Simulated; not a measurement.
# Cu2Sc2O4, PBE +U: a self-consistent calculation at fixed positions

Program: an electronic-structure code (development build), plane waves with its own PAW datasets. The cell matches entry 4000157 of the Crystallography Open Database, at 0.966 times its volume per atom.

## Input

Lengths are in Å, energies in eV and positions fractional. Keys for the starting density, mixing and convergence are left out.

```yaml
crystal:
  lattice:
    - [3.17986931, 0.0, 0.0]
    - [-1.58993465, 2.75385006, 0.0]
    - [0.0, 0.0, 11.27977145]
  atoms:
    - { symbol: Cu, position: [0.3333, 0.6667, 0.25] }
    - { symbol: Cu, position: [0.6666, 0.3333, 0.75] }
    - { symbol: Sc, position: [0.0, 0.0, 0.0] }
    - { symbol: Sc, position: [0.0, 0.0, 0.5] }
    - { symbol: O, position: [0.3333, 0.6667, 0.08941] }
    - { symbol: O, position: [0.6666, 0.3333, 0.58941] }
    - { symbol: O, position: [0.3333, 0.6667, 0.41059] }
    - { symbol: O, position: [0.6667, 0.3334, 0.91059] }
kpoints:
  mp_grid: { grid: [6, 6, 2], shift: [0.0, 0.0, 0.0] }
magnetization:
  spin_polarized: false
scf:
  occupations: { method: fermi_dirac }
hamiltonian:
  pseudopotentials: { kind: paw }
  xc: pbe
  hubbard:
    projectors: all-electron-ortho-atomic
    sites: [{ species: Cu, l: d, u_eff: 3.86 }]
basis:
  ecutwfc: 420
```

## Result

- Free energy: -19799.5651 eV per cell, -2474.9456 eV per atom (its zero depends on the PAW datasets)
- Energy extrapolated to zero smearing: -19799.5651 eV per cell
- Valence electrons: 84
- k-points at the start of the run: 40
- Spin: not polarised

Electrons near each atom are the smooth valence density's integral over a sphere (radii in Å: Cu 1.40, Sc 1.40, O 0.95). The spheres may overlap, only waves up to 11 Å⁻¹ are summed, and the values aren't ionic charges.

| Atom | Electrons |
|---|---|
| Cu 1 | 19.17 |
| Cu 2 | 19.17 |
| Sc 3 | 10.10 |
| Sc 4 | 10.11 |
| O 5 | 5.80 |
| O 6 | 5.80 |
| O 7 | 5.80 |
| O 8 | 5.80 |

Eigenvalues of the Hubbard occupation matrices (for one spin):

- Cu 1 3d: 0.88 0.99 0.99 1.00 1.00
- Cu 2 3d: 0.88 0.99 0.99 1.00 1.00

Long-wave Fourier components of the smooth valence density, as its integral over the cell times exp(-iG·r), in electrons:

| h k l | d, Å | Re | Im |
|---|---|---|---|
| 0 0 2 | 5.640 | -7.12 | 0.00 |
| 0 0 4 | 2.820 | 29.6 | 0.00 |
| 0 1 0 | 2.754 | -10.8 | 0.00 |
| 1 0 0 | 2.754 | -10.8 | -0.01 |
| 1 -1 0 | 2.754 | -10.8 | -0.01 |
| 0 1 1 | 2.675 | 31.5 | 0.00 |
| 0 1 -1 | 2.675 | -31.5 | 0.00 |
| 1 0 1 | 2.675 | -31.5 | -0.01 |
| 1 0 -1 | 2.675 | 31.5 | 0.01 |
| 1 -1 1 | 2.675 | 31.5 | 0.01 |
| 1 -1 -1 | 2.675 | -31.5 | -0.01 |
| 0 1 2 | 2.475 | 20.4 | 0.00 |
| 0 1 -2 | 2.475 | 20.4 | 0.00 |
| 1 0 2 | 2.475 | 20.4 | 0.01 |

This state isn't known to be the ground state.
